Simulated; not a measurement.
# Tl10Pt20, PBE: a self-consistent calculation at fixed positions

Program: an electronic-structure code (development build), plane waves with its own PAW datasets. The cell is a slab in vacuum. It was generated, and needn't be a real material.

## Input

Lengths are in Å, energies in eV and positions fractional. Keys for the starting density, mixing and convergence are left out.

```yaml
crystal:
  lattice:
    - [6.215051, 0.0, 0.0]
    - [0.084937, -8.636493, 0.0]
    - [0.0, 0.0, 31.41174133]
  atoms:
    - { symbol: Tl, position: [0.122332, 0.116598, 0.27059945] }
    - { symbol: Tl, position: [0.600041, 0.620072, 0.37952195] }
    - { symbol: Tl, position: [0.182274, 0.128263, 0.48068479] }
    - { symbol: Tl, position: [0.584199, 0.638003, 0.59440006] }
    - { symbol: Tl, position: [0.073932, 0.089849, 0.69237394] }
    - { symbol: Tl, position: [0.661996, 0.367425, 0.28351215] }
    - { symbol: Tl, position: [0.098665, 0.853022, 0.37662373] }
    - { symbol: Tl, position: [0.566545, 0.386403, 0.48358046] }
    - { symbol: Tl, position: [0.118161, 0.870729, 0.58940384] }
    - { symbol: Tl, position: [0.521666, 0.370818, 0.67678258] }
    - { symbol: Pt, position: [0.358409, 0.753708, 0.28041897] }
    - { symbol: Pt, position: [0.83997, 0.209406, 0.3756133] }
    - { symbol: Pt, position: [0.360993, 0.733678, 0.48670331] }
    - { symbol: Pt, position: [0.806834, 0.226279, 0.5851629] }
    - { symbol: Pt, position: [0.331915, 0.70925, 0.67474561] }
    - { symbol: Pt, position: [0.591442, 0.012684, 0.33405754] }
    - { symbol: Pt, position: [0.077996, 0.476678, 0.42912388] }
    - { symbol: Pt, position: [0.564564, 0.985076, 0.53189222] }
    - { symbol: Pt, position: [0.064222, 0.46278, 0.61934301] }
    - { symbol: Pt, position: [0.582107, 0.981838, 0.72940055] }
    - { symbol: Pt, position: [0.913644, 0.759762, 0.27697146] }
    - { symbol: Pt, position: [0.349337, 0.222603, 0.37399932] }
    - { symbol: Pt, position: [0.888911, 0.760738, 0.49253195] }
    - { symbol: Pt, position: [0.346304, 0.219636, 0.58131868] }
    - { symbol: Pt, position: [0.886245, 0.704127, 0.68403617] }
    - { symbol: Pt, position: [0.116734, 0.476897, 0.31886883] }
    - { symbol: Pt, position: [0.616273, 0.011795, 0.43486944] }
    - { symbol: Pt, position: [0.17004, 0.474796, 0.52647895] }
    - { symbol: Pt, position: [0.567323, 0.943522, 0.63760541] }
    - { symbol: Pt, position: [0.061248, 0.499247, 0.72727542] }
kpoints:
  mp_grid: { grid: [3, 2, 1], shift: [0.5, 0.5, 0.0] }
magnetization:
  spin_polarized: false
scf:
  occupations: { method: fermi_dirac, width: 0.0514 }
  lower_state_search: "off"
hamiltonian:
  pseudopotentials: { kind: paw }
  xc: pbe
efield:
  axis: 3
  dipole_correction: true
basis:
  ecutwfc: 420
```

## Result

- Free energy: -364875.6180 eV per cell, -12162.5206 eV per atom (its zero depends on the PAW datasets)
- Energy extrapolated to zero smearing: -364875.4676 eV per cell
- Valence electrons: 490
- k-points at the start of the run: 3
- Spin: not polarised

Electrons near each atom are the smooth valence density's integral over a sphere (radii in Å: Tl 1.40, Pt 1.40). The spheres may overlap, only waves up to 11 Å⁻¹ are summed, and the values aren't ionic charges.

| Atom | Electrons |
|---|---|
| Tl 1 | 11.09 |
| Tl 2 | 11.08 |
| Tl 3 | 11.11 |
| Tl 4 | 11.13 |
| Tl 5 | 11.08 |
| Tl 6 | 11.10 |
| Tl 7 | 11.09 |
| Tl 8 | 11.12 |
| Tl 9 | 11.10 |
| Tl 10 | 11.10 |
| Pt 11 | 16.57 |
| Pt 12 | 16.60 |
| Pt 13 | 16.57 |
| Pt 14 | 16.55 |
| Pt 15 | 16.63 |
| Pt 16 | 16.65 |
| Pt 17 | 16.51 |
| Pt 18 | 16.58 |
| Pt 19 | 16.57 |
| Pt 20 | 16.57 |
| Pt 21 | 16.58 |
| Pt 22 | 16.58 |
| Pt 23 | 16.51 |
| Pt 24 | 16.59 |
| Pt 25 | 16.68 |
| Pt 26 | 16.53 |
| Pt 27 | 16.54 |
| Pt 28 | 16.59 |
| Pt 29 | 16.60 |
| Pt 30 | 16.71 |

Long-wave Fourier components of the smooth valence density, as its integral over the cell times exp(-iG·r), in electrons:

| h k l | d, Å | Re | Im |
|---|---|---|---|
| 0 0 1 | 31.412 | -308 | 0.09 |
| 0 0 2 | 15.706 | -7.27 | -9.52 |
| 0 0 3 | 10.471 | 107 | 15.9 |
| 0 1 0 | 8.636 | 5.19 | 16.4 |
| 0 1 1 | 8.328 | -14.8 | -5.88 |
| 0 1 -1 | 8.328 | 7.41 | 8.41 |
| 0 0 4 | 7.853 | 3.84 | -6.96 |
| 0 1 2 | 7.568 | 19.5 | -14.0 |
| 0 1 -2 | 7.568 | -15.5 | -30.0 |
| 0 1 3 | 6.662 | -6.27 | -1.22 |
| 0 1 -3 | 6.662 | 4.08 | 4.18 |
| 0 0 5 | 6.282 | -69.9 | -4.39 |
| 1 0 0 | 6.215 | -5.48 | -20.6 |
| 1 0 1 | 6.097 | 12.3 | 8.95 |

This state isn't known to be the ground state.
